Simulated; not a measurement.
# Lu2Co4, PBE: a self-consistent calculation at fixed positions

Program: an electronic-structure code (development build), plane waves with its own PAW datasets. The cell is strained, with displaced atoms. It was generated, and needn't be a real material.

## Input

Lengths are in Å, energies in eV and positions fractional. Keys for the starting density, mixing and convergence are left out.

```yaml
crystal:
  lattice:
    - [0.01707, 3.549923, 3.381078]
    - [3.637377, -0.01886, 3.417007]
    - [3.534458, 3.482933, 0.08406]
  atoms:
    - { symbol: Lu, position: [0.024431, 0.991625, 0.970854] }
    - { symbol: Lu, position: [0.243707, 0.251861, 0.251323] }
    - { symbol: Co, position: [0.6439, 0.599197, 0.63941] }
    - { symbol: Co, position: [0.137078, 0.663766, 0.594235] }
    - { symbol: Co, position: [0.59407, 0.621774, 0.125657] }
    - { symbol: Co, position: [0.609946, 0.179794, 0.606674] }
kpoints:
  mp_grid: { grid: [5, 5, 5], shift: [0.0, 0.0, 0.0] }
magnetization:
  spin_polarized: false
scf:
  occupations: { method: fermi_dirac, width: 0.0479 }
  lower_state_search: "off"
hamiltonian:
  pseudopotentials: { kind: paw }
  xc: pbe
basis:
  ecutwfc: 420
```

## Result

- Free energy: -49970.2426 eV per cell, -8328.3738 eV per atom (its zero depends on the PAW datasets)
- Energy extrapolated to zero smearing: -49970.2177 eV per cell
- Valence electrons: 118
- k-points at the start of the run: 63
- Spin: not polarised

Electrons near each atom are the smooth valence density's integral over a sphere (radii in Å: Lu 1.40, Co 1.39). The spheres may overlap, only waves up to 11 Å⁻¹ are summed, and the values aren't ionic charges.

| Atom | Electrons |
|---|---|
| Lu 1 | 23.15 |
| Lu 2 | 23.20 |
| Co 3 | 17.01 |
| Co 4 | 17.04 |
| Co 5 | 17.06 |
| Co 6 | 17.04 |

Long-wave Fourier components of the smooth valence density, as the integral over the cell of the density times exp(-iG·r), in electrons:

| h k l | d, Å | Re | Im |
|---|---|---|---|
| 0 1 0 | 4.080 | -3.52 | -1.31 |
| 1 1 1 | 4.056 | -0.42 | 1.77 |
| 1 0 0 | 4.024 | -1.95 | -5.50 |
| 0 0 1 | 3.924 | -2.76 | 1.44 |
| 0 1 1 | 3.575 | 2.65 | 4.48 |
| 1 0 1 | 3.525 | -4.20 | 0.22 |
| 1 1 0 | 3.355 | 10.8 | -3.13 |
| 1 -1 0 | 2.541 | 31.1 | -10.4 |
| 1 2 1 | 2.490 | 30.4 | 4.58 |
| 1 1 2 | 2.480 | 30.0 | 3.91 |
| 2 1 1 | 2.448 | 29.3 | 7.88 |
| 0 1 -1 | 2.413 | 29.2 | 0.74 |
| 1 0 -1 | 2.405 | 29.3 | -3.96 |
| 0 2 1 | 2.173 | 30.9 | 25.6 |

This state isn't known to be the ground state. Spin polarisation was switched off, and a magnetic state may lie much lower.
